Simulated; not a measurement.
# Fe4P2O10, PBE: a self-consistent calculation at fixed positions

Program: an electronic-structure code (development build), plane waves with its own PAW datasets. The cell is strained, with displaced atoms. It was generated, and needn't be a real material.

## Input

Lengths are in Å, energies in eV and positions fractional. Keys for the starting density, mixing and convergence are left out.

```yaml
crystal:
  lattice:
    - [-0.006131, 5.47053, 0.023133]
    - [5.505392, -0.006131, 0.002216]
    - [2.747043, 2.705197, -6.404054]
  atoms:
    - { symbol: Fe, position: [0.492684, 0.502984, 0.981834] }
    - { symbol: Fe, position: [0.51964, 0.024116, 0.489497] }
    - { symbol: Fe, position: [0.012136, 0.520821, 0.983817] }
    - { symbol: Fe, position: [0.491604, 0.517792, 0.473444] }
    - { symbol: P, position: [0.854425, 0.138167, 0.762226] }
    - { symbol: P, position: [0.106277, 0.873405, 0.262056] }
    - { symbol: O, position: [0.322439, 0.84229, 0.370354] }
    - { symbol: O, position: [0.809932, 0.785016, 0.894657] }
    - { symbol: O, position: [0.803059, 0.822196, 0.381962] }
    - { symbol: O, position: [0.822032, 0.259015, 0.89191] }
    - { symbol: O, position: [0.717503, 0.193031, 0.605244] }
    - { symbol: O, position: [0.196376, 0.690244, 0.113415] }
    - { symbol: O, position: [0.201409, 0.208326, 0.601858] }
    - { symbol: O, position: [0.206384, 0.206881, 0.093283] }
    - { symbol: O, position: [0.633247, 0.379751, 0.249303] }
    - { symbol: O, position: [0.391712, 0.624085, 0.742516] }
kpoints:
  mp_grid: { grid: [4, 4, 3], shift: [0.0, 0.0, 0.5] }
magnetization:
  spin_polarized: false
scf:
  occupations: { method: fermi_dirac }
  lower_state_search: "off"
hamiltonian:
  pseudopotentials: { kind: paw }
  xc: pbe
basis:
  ecutwfc: 420
```

## Result

- Free energy: -25100.2632 eV per cell, -1568.7664 eV per atom (its zero depends on the PAW datasets)
- Energy extrapolated to zero smearing: -25099.9920 eV per cell
- Valence electrons: 134
- k-points at the start of the run: 26
- Spin: not polarised

Electrons near each atom are the smooth valence density's integral over a sphere (radii in Å: Fe 1.40, P 1.39, O 0.95). The spheres may overlap, only waves up to 11 Å⁻¹ are summed, and the values aren't ionic charges.

| Atom | Electrons |
|---|---|
| Fe 1 | 15.77 |
| Fe 2 | 15.79 |
| Fe 3 | 15.78 |
| Fe 4 | 15.68 |
| P 5 | 8.92 |
| P 6 | 7.56 |
| O 7 | 5.77 |
| O 8 | 5.69 |
| O 9 | 5.86 |
| O 10 | 6.10 |
| O 11 | 5.84 |
| O 12 | 5.70 |
| O 13 | 5.66 |
| O 14 | 5.70 |
| O 15 | 5.54 |
| O 16 | 5.55 |

Long-wave Fourier components of the smooth valence density, as its integral over the cell times exp(-iG·r), in electrons:

| h k l | d, Å | Re | Im |
|---|---|---|---|
| 0 0 1 | 6.417 | 0.64 | -1.11 |
| 0 1 0 | 5.061 | -22.2 | 0.16 |
| 0 1 1 | 5.058 | -23.0 | 0.75 |
| 1 0 0 | 5.048 | -23.5 | 0.31 |
| 1 0 1 | 5.017 | 23.9 | 0.41 |
| 1 -1 0 | 3.885 | 0.48 | 4.19 |
| 1 1 1 | 3.876 | -0.15 | 0.92 |
| 1 0 -1 | 3.384 | 36.0 | -5.92 |
| 0 1 -1 | 3.379 | -36.7 | 4.72 |
| 0 1 2 | 3.377 | -34.1 | -5.58 |
| 1 0 2 | 3.356 | -33.7 | -6.38 |
| 1 -1 -1 | 3.331 | 14.4 | -1.03 |
| 1 1 0 | 3.327 | 12.5 | 5.00 |
| 1 -1 1 | 3.315 | -13.3 | -1.38 |

This state isn't known to be the ground state.
